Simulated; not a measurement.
# I4F4O8, LDA: a self-consistent calculation at fixed positions

Program: an electronic-structure code (development build), plane waves with its own PAW datasets. The cell is a slab in vacuum. It was generated, and needn't be a real material.

## Input

Lengths are in Å, energies in eV and positions fractional. Keys for the starting density, mixing and convergence are left out.

```yaml
crystal:
  lattice:
    - [5.534866, 0.0, 0.0]
    - [-0.029103, -9.532239, 0.0]
    - [0.0, 0.0, 16.41783]
  atoms:
    - { symbol: I, position: [0.562128, 0.928219, 0.189745] }
    - { symbol: I, position: [0.413515, 0.607105, 0.008205] }
    - { symbol: I, position: [0.875445, 0.574432, 0.242375] }
    - { symbol: I, position: [0.10669, 0.256474, 0.081361] }
    - { symbol: F, position: [0.315346, 0.957996, 0.134648] }
    - { symbol: F, position: [0.61115, 0.518343, 0.059379] }
    - { symbol: F, position: [0.135632, 0.668391, 0.200608] }
    - { symbol: F, position: [0.82787, 0.250886, 0.142873] }
    - { symbol: O, position: [0.442192, 0.22, 0.017529] }
    - { symbol: O, position: [0.55543, 0.455121, 0.258507] }
    - { symbol: O, position: [0.057554, 0.703691, 0.017164] }
    - { symbol: O, position: [0.957883, 0.940106, 0.258646] }
    - { symbol: O, position: [0.67353, 0.749355, 0.169004] }
    - { symbol: O, position: [0.281519, 0.217418, 0.236375] }
    - { symbol: O, position: [0.827177, 0.992782, 0.037523] }
    - { symbol: O, position: [0.138034, 0.429078, 0.112498] }
kpoints:
  mp_grid: { grid: [3, 2, 1], shift: [0.5, 0.0, 0.0] }
magnetization:
  spin_polarized: false
scf:
  occupations: { method: fermi_dirac }
  lower_state_search: "off"
hamiltonian:
  pseudopotentials: { kind: paw }
  xc: lda
basis:
  ecutwfc: 420
```

## Result

- Free energy: -36994.5326 eV per cell, -2312.1583 eV per atom (its zero depends on the PAW datasets)
- Energy extrapolated to zero smearing: -36994.1496 eV per cell
- Valence electrons: 144
- k-points at the start of the run: 4
- Spin: not polarised

Electrons near each atom are the smooth valence density's integral over a sphere (radii in Å: I 1.40, F 0.96, O 0.95). The spheres may overlap, only waves up to 11 Å⁻¹ are summed, and the values aren't ionic charges.

| Atom | Electrons |
|---|---|
| I 1 | 15.91 |
| I 2 | 15.91 |
| I 3 | 15.16 |
| I 4 | 15.70 |
| F 5 | 6.87 |
| F 6 | 6.93 |
| F 7 | 6.73 |
| F 8 | 6.73 |
| O 9 | 5.30 |
| O 10 | 5.27 |
| O 11 | 5.26 |
| O 12 | 5.21 |
| O 13 | 5.60 |
| O 14 | 5.13 |
| O 15 | 5.12 |
| O 16 | 5.70 |

Long-wave Fourier components of the smooth valence density, as the integral over the cell of the density times exp(-iG·r), in electrons:

| h k l | d, Å | Re | Im |
|---|---|---|---|
| 0 0 1 | 16.418 | 80.3 | -90.3 |
| 0 1 0 | 9.532 | -15.3 | 7.82 |
| 0 1 1 | 8.243 | -3.53 | 2.77 |
| 0 1 -1 | 8.243 | -16.1 | -4.71 |
| 0 0 2 | 8.209 | -8.89 | -64.1 |
| 0 1 2 | 6.220 | -14.0 | -14.0 |
| 0 1 -2 | 6.220 | -2.48 | -7.29 |
| 1 0 0 | 5.535 | -1.46 | -2.10 |
| 0 0 3 | 5.473 | -7.08 | -0.15 |
| 1 0 1 | 5.245 | 1.26 | -15.8 |
| 1 0 -1 | 5.245 | -12.9 | -5.52 |
| 1 -1 0 | 4.793 | 7.32 | 10.2 |
| 1 1 0 | 4.780 | -15.3 | -6.75 |
| 0 2 0 | 4.766 | 5.08 | -11.6 |

This state isn't known to be the ground state.
